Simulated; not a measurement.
# LiGa2Ir, HSE06: a self-consistent calculation at fixed positions

Program: an electronic-structure code (development build), plane waves with its own PAW datasets. The cell is a known structure type with other elements put in, at an estimated volume. It was generated, and needn't be a real material.

## Input

Lengths are in Å, energies in eV and positions fractional. Keys for the starting density, mixing and convergence are left out.

```yaml
crystal:
  lattice:
    - [0.0, 3.034653, 3.034653]
    - [3.034653, 0.0, 3.034653]
    - [3.034653, 3.034653, 0.0]
  atoms:
    - { symbol: Li, position: [0.0, 0.0, 0.0] }
    - { symbol: Ga, position: [0.25, 0.25, 0.25] }
    - { symbol: Ga, position: [0.75, 0.75, 0.75] }
    - { symbol: Ir, position: [0.5, 0.5, 0.5] }
kpoints:
  mp_grid: { grid: [3, 3, 3], shift: [0, 0, 0] }
magnetization:
  spin_polarized: false
scf:
  occupations: { method: cold, width: 0.0667 }
hamiltonian:
  pseudopotentials: { kind: paw }
  xc: hse06
basis:
  ecutwfc: 420
```

## Result

The hybrid ran on the mesh above. Its free energy and density were then corrected to a 5×5×5 mesh, by adding the change that a PBE run showed between the two meshes.

- Free energy: -19710.8455 eV per cell, -4927.7114 eV per atom (its zero depends on the PAW datasets)
- Valence electrons: 46
- k-points at the start of the run: 4
- Spin: not polarised

Electrons near each atom are the smooth valence density's integral over a sphere (radii in Å: Li 1.40, Ga 1.40, Ir 1.40). The spheres may overlap, only waves up to 11 Å⁻¹ are summed, and the values aren't ionic charges.

| Atom | Electrons |
|---|---|
| Li 1 | 3.17 |
| Ga 2 | 12.15 |
| Ga 3 | 12.15 |
| Ir 4 | 16.26 |

Long-wave Fourier components of the smooth valence density, as the integral over the cell of the density times exp(-iG·r), in electrons:

| h k l | d, Å | Re | Im |
|---|---|---|---|
| 0 0 1 | 3.504 | -9.43 | 0.00 |
| 0 1 0 | 3.504 | -9.43 | 0.00 |
| 1 0 0 | 3.504 | -9.43 | 0.00 |
| 1 1 1 | 3.504 | -9.43 | 0.00 |
| 0 1 1 | 3.035 | -6.22 | 0.00 |
| 1 0 1 | 3.035 | -6.22 | 0.00 |
| 1 1 0 | 3.035 | -6.22 | 0.00 |
| 0 1 -1 | 2.146 | 22.5 | 0.00 |
| 1 0 -1 | 2.146 | 22.5 | 0.00 |
| 1 1 2 | 2.146 | 22.5 | 0.00 |
| 1 2 1 | 2.146 | 22.5 | 0.00 |
| 1 -1 0 | 2.146 | 22.5 | 0.00 |
| 2 1 1 | 2.146 | 22.5 | 0.00 |
| 0 1 2 | 1.830 | -3.29 | 0.00 |

This state isn't known to be the ground state.
